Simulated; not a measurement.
# Os4Tl2, a composed functional: a self-consistent calculation at fixed positions

Program: an electronic-structure code (development build), plane waves with its own PAW datasets. The cell is a known structure type with other elements put in, at an estimated volume. It was generated, and needn't be a real material.

## Input

Lengths are in Å, energies in eV and positions fractional. Keys for the starting density, mixing and convergence are left out.

```yaml
crystal:
  lattice:
    - [0.0, 3.855213, 3.855213]
    - [3.855213, 0.0, 3.855213]
    - [3.855213, 3.855213, 0.0]
  atoms:
    - { symbol: Os, position: [0.625, 0.625, 0.625] }
    - { symbol: Os, position: [0.125, 0.625, 0.625] }
    - { symbol: Os, position: [0.625, 0.625, 0.125] }
    - { symbol: Os, position: [0.625, 0.125, 0.625] }
    - { symbol: Tl, position: [0.0, 0.0, 0.0] }
    - { symbol: Tl, position: [0.25, 0.25, 0.25] }
kpoints:
  mp_grid: { grid: [2, 2, 2], shift: [0, 0, 0] }
magnetization:
  spin_polarized: false
scf:
  occupations: { method: fermi_dirac, width: 0.0121 }
hamiltonian:
  pseudopotentials: { kind: paw }
  xc:
    exchange: pbe
    correlation: pbe
    exx: { coeff: 0.208, omega: 0.146 }
basis:
  ecutwfc: 420
```

## Result

The hybrid ran on the mesh above. Its free energy and density were then corrected to a 4×4×4 mesh, by adding the change that a PBE run showed between the two meshes.

- Free energy: -68428.8288 eV per cell, -11404.8048 eV per atom (its zero depends on the PAW datasets)
- Valence electrons: 90
- k-points at the start of the run: 3
- Spin: not polarised

Electrons near each atom are the smooth valence density's integral over a sphere (radii in Å: Os 1.40, Tl 1.40). The spheres may overlap, only waves up to 11 Å⁻¹ are summed, and the values aren't ionic charges.

| Atom | Electrons |
|---|---|
| Os 1 | 14.75 |
| Os 2 | 14.75 |
| Os 3 | 14.75 |
| Os 4 | 14.75 |
| Tl 5 | 11.22 |
| Tl 6 | 11.22 |

Long-wave Fourier components of the smooth valence density, as its integral over the cell times exp(-iG·r), in electrons:

| h k l | d, Å | Re | Im |
|---|---|---|---|
| 1 1 1 | 4.452 | -7.76 | -7.76 |
| 0 0 1 | 4.452 | -7.76 | 7.76 |
| 0 1 0 | 4.452 | -7.76 | 7.76 |
| 1 0 0 | 4.452 | -7.76 | 7.76 |
| 0 1 -1 | 2.726 | 12.3 | 0.00 |
| 1 0 -1 | 2.726 | 12.3 | 0.00 |
| 1 1 2 | 2.726 | 12.3 | 0.00 |
| 1 2 1 | 2.726 | 12.3 | 0.00 |
| 1 -1 0 | 2.726 | 12.3 | 0.00 |
| 2 1 1 | 2.726 | 12.3 | 0.00 |
| 0 1 2 | 2.325 | 14.2 | 14.2 |
| 0 2 1 | 2.325 | 14.2 | 14.2 |
| 1 0 2 | 2.325 | 14.2 | 14.2 |
| 1 2 0 | 2.325 | 14.2 | 14.2 |

This state isn't known to be the ground state.
